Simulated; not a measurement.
# S2Mo2, r2SCAN: a self-consistent calculation at fixed positions

Program: an electronic-structure code (development build), plane waves with its own PAW datasets. The cell is a known structure type with other elements put in, at an estimated volume. It was generated, and needn't be a real material.

## Input

Lengths are in Å, energies in eV and positions fractional. Keys for the starting density, mixing and convergence are left out.

```yaml
crystal:
  lattice:
    - [1.75197304, 3.03450581, 0.0]
    - [-1.75197304, 3.03450581, 0.0]
    - [0.0, 0.0, 5.87584767]
  atoms:
    - { symbol: S, position: [0.0, 0.0, 0.0] }
    - { symbol: S, position: [0.0, 0.0, 0.5] }
    - { symbol: Mo, position: [0.3333, 0.3334, 0.25] }
    - { symbol: Mo, position: [0.6666, 0.6667, 0.75] }
kpoints:
  mp_grid: { grid: [6, 6, 3], shift: [0.0, 0.0, 0.0] }
magnetization:
  spin_polarized: false
scf:
  occupations: { method: methfessel_paxton, width: 0.0327 }
  lower_state_search: "off"
hamiltonian:
  pseudopotentials: { kind: paw }
  xc: r2scan
basis:
  ecutwfc: 500
```

## Result

- Free energy: -11746.2699 eV per cell, -2936.5675 eV per atom (its zero depends on the PAW datasets)
- Energy extrapolated to zero smearing: -11746.2698 eV per cell
- Valence electrons: 40
- k-points at the start of the run: 26
- Spin: not polarised

Electrons near each atom are the smooth valence density's integral over a sphere (radii in Å: S 1.32, Mo 1.40). The spheres may overlap, only waves up to 11 Å⁻¹ are summed, and the values aren't ionic charges.

| Atom | Electrons |
|---|---|
| S 1 | 5.77 |
| S 2 | 5.77 |
| Mo 3 | 12.72 |
| Mo 4 | 12.72 |

Long-wave Fourier components of the smooth valence density, as its integral over the cell times exp(-iG·r), in electrons:

| h k l | d, Å | Re | Im |
|---|---|---|---|
| 0 1 0 | 3.034 | -2.48 | 0.00 |
| 1 0 0 | 3.034 | -2.48 | 0.00 |
| 1 1 0 | 3.034 | -2.48 | 0.00 |
| 0 0 2 | 2.938 | -10.1 | 0.00 |
| 0 1 1 | 2.696 | -11.9 | 0.00 |
| 0 1 -1 | 2.696 | 11.9 | 0.00 |
| 1 0 1 | 2.696 | -11.9 | 0.00 |
| 1 0 -1 | 2.696 | 11.9 | 0.00 |
| 1 1 1 | 2.696 | 11.9 | 0.00 |
| 1 1 -1 | 2.696 | -11.9 | 0.00 |
| 0 1 2 | 2.111 | 6.83 | 0.00 |
| 0 1 -2 | 2.111 | 6.83 | 0.00 |
| 1 0 2 | 2.111 | 6.83 | 0.00 |
| 1 0 -2 | 2.111 | 6.83 | 0.00 |

This state isn't known to be the ground state.
